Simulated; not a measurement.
# Mn2Cl6Cs2, PBE0: a self-consistent calculation at fixed positions

Program: an electronic-structure code (development build), plane waves with its own PAW datasets. The cell is a known structure type with other elements put in, at an estimated volume. It was generated, and needn't be a real material.

## Input

Lengths are in Å, energies in eV and positions fractional. Keys for the starting density, mixing and convergence are left out.

```yaml
crystal:
  lattice:
    - [3.686162, 6.384619, 0.0]
    - [-3.686162, 6.384619, 0.0]
    - [0.0, 0.0, 6.308767]
  atoms:
    - { symbol: Mn, position: [0.0, 0.0, 0.0] }
    - { symbol: Mn, position: [0.0, 0.0, 0.5] }
    - { symbol: Cl, position: [0.153, 0.153, 0.25] }
    - { symbol: Cl, position: [0.847, 0.306, 0.75] }
    - { symbol: Cl, position: [0.694, 0.153, 0.25] }
    - { symbol: Cl, position: [0.847, 0.847, 0.75] }
    - { symbol: Cl, position: [0.153, 0.694, 0.25] }
    - { symbol: Cl, position: [0.306, 0.847, 0.75] }
    - { symbol: Cs, position: [0.3333, 0.3334, 0.75] }
    - { symbol: Cs, position: [0.6666, 0.6667, 0.25] }
kpoints:
  mp_grid: { grid: [2, 2, 2], shift: [0, 0, 0] }
magnetization:
  spin_polarized: false
scf:
  occupations: { method: gaussian, width: 0.0572 }
hamiltonian:
  pseudopotentials: { kind: paw }
  xc: pbe0
basis:
  ecutwfc: 420
```

## Result

The hybrid ran on the mesh above. Its free energy and density were then corrected to a 3×3×3 mesh, by adding the change that a PBE run showed between the two meshes.

- Free energy: -25637.5111 eV per cell, -2563.7511 eV per atom (its zero depends on the PAW datasets)
- Valence electrons: 90
- k-points at the start of the run: 6
- Spin: not polarised

Electrons near each atom are the smooth valence density's integral over a sphere (radii in Å: Mn 1.40, Cl 1.28, Cs 1.40). The spheres may overlap, only waves up to 11 Å⁻¹ are summed, and the values aren't ionic charges.

| Atom | Electrons |
|---|---|
| Mn 1 | 14.06 |
| Mn 2 | 14.06 |
| Cl 3 | 6.23 |
| Cl 4 | 6.23 |
| Cl 5 | 6.23 |
| Cl 6 | 6.23 |
| Cl 7 | 6.23 |
| Cl 8 | 6.23 |
| Cs 9 | 6.67 |
| Cs 10 | 6.67 |

Long-wave Fourier components of the smooth valence density, as the integral over the cell of the density times exp(-iG·r), in electrons:

| h k l | d, Å | Re | Im |
|---|---|---|---|
| 1 0 0 | 6.385 | 30.0 | 0.00 |
| 0 1 0 | 6.385 | 30.0 | 0.00 |
| 1 1 0 | 6.385 | 30.0 | 0.00 |
| 1 0 1 | 4.487 | 1.80 | 0.00 |
| 1 0 -1 | 4.487 | -1.80 | 0.00 |
| 0 1 1 | 4.487 | 1.80 | 0.00 |
| 0 1 -1 | 4.487 | -1.80 | 0.00 |
| 1 1 1 | 4.487 | -1.80 | 0.00 |
| 1 1 -1 | 4.487 | 1.80 | 0.00 |
| 1 -1 0 | 3.686 | 22.8 | 0.00 |
| 2 1 0 | 3.686 | 22.8 | 0.00 |
| 1 2 0 | 3.686 | 22.8 | 0.00 |
| 2 0 0 | 3.192 | 6.85 | 0.00 |
| 0 2 0 | 3.192 | 6.85 | 0.00 |

This state isn't known to be the ground state. Spin polarisation was switched off, and a magnetic state may lie much lower.
